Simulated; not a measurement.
# Li2SnCu, PBE0: a self-consistent calculation at fixed positions

Program: an electronic-structure code (development build), plane waves with its own PAW datasets. The cell matches entry 1525056 of the Crystallography Open Database, at 1.024 times its volume per atom.

## Input

Lengths are in Å, energies in eV and positions fractional. Keys for the starting density, mixing and convergence are left out.

```yaml
crystal:
  lattice:
    - [0.0, 3.16599433, 3.16599433]
    - [3.16599433, 0.0, 3.16599433]
    - [3.16599433, 3.16599433, 0.0]
  atoms:
    - { symbol: Li, position: [0.5, 0.5, 0.5] }
    - { symbol: Sn, position: [0.0, 0.0, 0.0] }
    - { symbol: Cu, position: [0.75, 0.75, 0.75], spin: 1.0 }
    - { symbol: Li, position: [0.25, 0.25, 0.25] }
kpoints:
  mp_grid: { grid: [3, 3, 3], shift: [0, 0, 0] }
magnetization:
  spin_polarized: true
scf:
  occupations: { method: fermi_dirac }
hamiltonian:
  pseudopotentials: { kind: paw }
  xc: pbe0
basis:
  ecutwfc: 420
```

## Result

The hybrid ran on the mesh above. Its free energy and density were then corrected to a 5×5×5 mesh, by adding the change that a PBE run showed between the two meshes.

- Free energy: -13062.8790 eV per cell, -3265.7198 eV per atom (its zero depends on the PAW datasets)
- Valence electrons: 39
- k-points at the start of the run: 4
- Spin: collinear
- Total spin moment of the cell: about 0.4 μB

Electrons near each atom are the smooth valence density's integral over a sphere (radii in Å: Li 1.40, Sn 1.40, Cu 1.40). The spheres may overlap, only waves up to 11 Å⁻¹ are summed, and the values aren't ionic charges. The spin moments are the program's own, from other spheres that don't overlap.

| Atom | Electrons | Spin moment, μB |
|---|---|---|
| Li 1 | 2.73 | 0.00 |
| Sn 2 | 12.35 | 0.11 |
| Cu 3 | 18.47 | 0.06 |
| Li 4 | 2.94 | 0.03 |

Long-wave Fourier components of the smooth valence density, as its integral over the cell times exp(-iG·r), in electrons:

| h k l | d, Å | Re | Im |
|---|---|---|---|
| 0 0 1 | 3.656 | 7.44 | 13.7 |
| 0 1 0 | 3.656 | 7.44 | 13.7 |
| 1 0 0 | 3.656 | 7.44 | 13.7 |
| 1 1 1 | 3.656 | 7.44 | -13.7 |
| 0 1 1 | 3.166 | -6.43 | 0.00 |
| 1 0 1 | 3.166 | -6.43 | 0.00 |
| 1 1 0 | 3.166 | -6.43 | 0.00 |
| 0 1 -1 | 2.239 | 21.5 | 0.00 |
| 1 0 -1 | 2.239 | 21.5 | 0.00 |
| 1 1 2 | 2.239 | 21.5 | 0.00 |
| 1 2 1 | 2.239 | 21.5 | 0.00 |
| 1 -1 0 | 2.239 | 21.5 | 0.00 |
| 2 1 1 | 2.239 | 21.5 | 0.00 |
| 0 1 2 | 1.909 | 3.42 | -9.53 |

This state isn't known to be the ground state.
